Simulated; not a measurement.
# F6Ag2Cs2, a composed functional: a self-consistent calculation at fixed positions

Program: an electronic-structure code (development build), plane waves with its own PAW datasets. The cell is strained, with displaced atoms. It was generated, and needn't be a real material.

## Input

Lengths are in Å, energies in eV and positions fractional. Keys for the starting density, mixing and convergence are left out.

```yaml
crystal:
  lattice:
    - [-3.30401, 3.192581, 4.232489]
    - [3.311755, -3.339593, 4.350356]
    - [3.392947, 3.42853, -4.344457]
  atoms:
    - { symbol: F, position: [0.730272, 0.225203, 0.95195] }
    - { symbol: F, position: [0.231707, 0.277191, 0.50108] }
    - { symbol: F, position: [0.275937, 0.778628, 0.048674] }
    - { symbol: F, position: [0.779922, 0.737675, 0.508186] }
    - { symbol: Ag, position: [0.495111, 0.992222, 0.496323] }
    - { symbol: Ag, position: [0.995676, 0.50556, 0.4968] }
    - { symbol: Cs, position: [0.249322, 0.24373, 0.997758] }
    - { symbol: Cs, position: [0.750306, 0.750425, 0.998965] }
    - { symbol: F, position: [0.746128, 0.248481, 0.488095] }
    - { symbol: F, position: [0.240456, 0.750913, 0.508211] }
kpoints:
  mp_grid: { grid: [2, 2, 3], shift: [0, 0, 0] }
magnetization:
  spin_polarized: false
scf:
  occupations: { method: fermi_dirac }
hamiltonian:
  pseudopotentials: { kind: paw }
  xc: { exchange: pbe, correlation: pbe, exx: { coeff: 0.205 } }
basis:
  ecutwfc: 420
```

## Result

The hybrid ran on the mesh above. Its free energy and density were then corrected to a 4×4×4 mesh, by adding the change that a PBE run showed between the two meshes.

- Free energy: -31383.9392 eV per cell, -3138.3939 eV per atom (its zero depends on the PAW datasets)
- Valence electrons: 98
- k-points at the start of the run: 8
- Spin: not polarised

Electrons near each atom are the smooth valence density's integral over a sphere (radii in Å: F 0.96, Ag 1.40, Cs 1.40). The spheres may overlap, only waves up to 11 Å⁻¹ are summed, and the values aren't ionic charges.

| Atom | Electrons |
|---|---|
| F 1 | 6.67 |
| F 2 | 6.66 |
| F 3 | 6.68 |
| F 4 | 6.67 |
| Ag 5 | 17.85 |
| Ag 6 | 17.94 |
| Cs 7 | 6.69 |
| Cs 8 | 6.69 |
| F 9 | 6.69 |
| F 10 | 6.67 |

Long-wave Fourier components of the smooth valence density, as its integral over the cell times exp(-iG·r), in electrons:

| h k l | d, Å | Re | Im |
|---|---|---|---|
| 0 1 -1 | 5.328 | 1.01 | -1.27 |
| 0 1 0 | 5.288 | 0.97 | 1.35 |
| 1 0 -1 | 5.276 | -0.62 | -0.07 |
| 1 0 0 | 5.155 | 0.33 | -0.06 |
| 0 0 1 | 4.773 | -33.6 | -0.36 |
| 1 -1 0 | 4.647 | -33.5 | -1.16 |
| 1 1 -1 | 4.290 | 32.9 | -1.12 |
| 1 -1 -1 | 3.351 | 23.4 | -0.25 |
| 1 -1 1 | 3.308 | 23.1 | 2.02 |
| 1 1 -2 | 3.227 | -22.3 | 0.41 |
| 0 2 -1 | 3.193 | -21.9 | -0.53 |
| 1 1 0 | 3.155 | -21.7 | 0.03 |
| 2 0 -1 | 3.112 | -21.5 | -0.13 |
| 1 0 -2 | 2.863 | 7.38 | 0.03 |

This state isn't known to be the ground state.
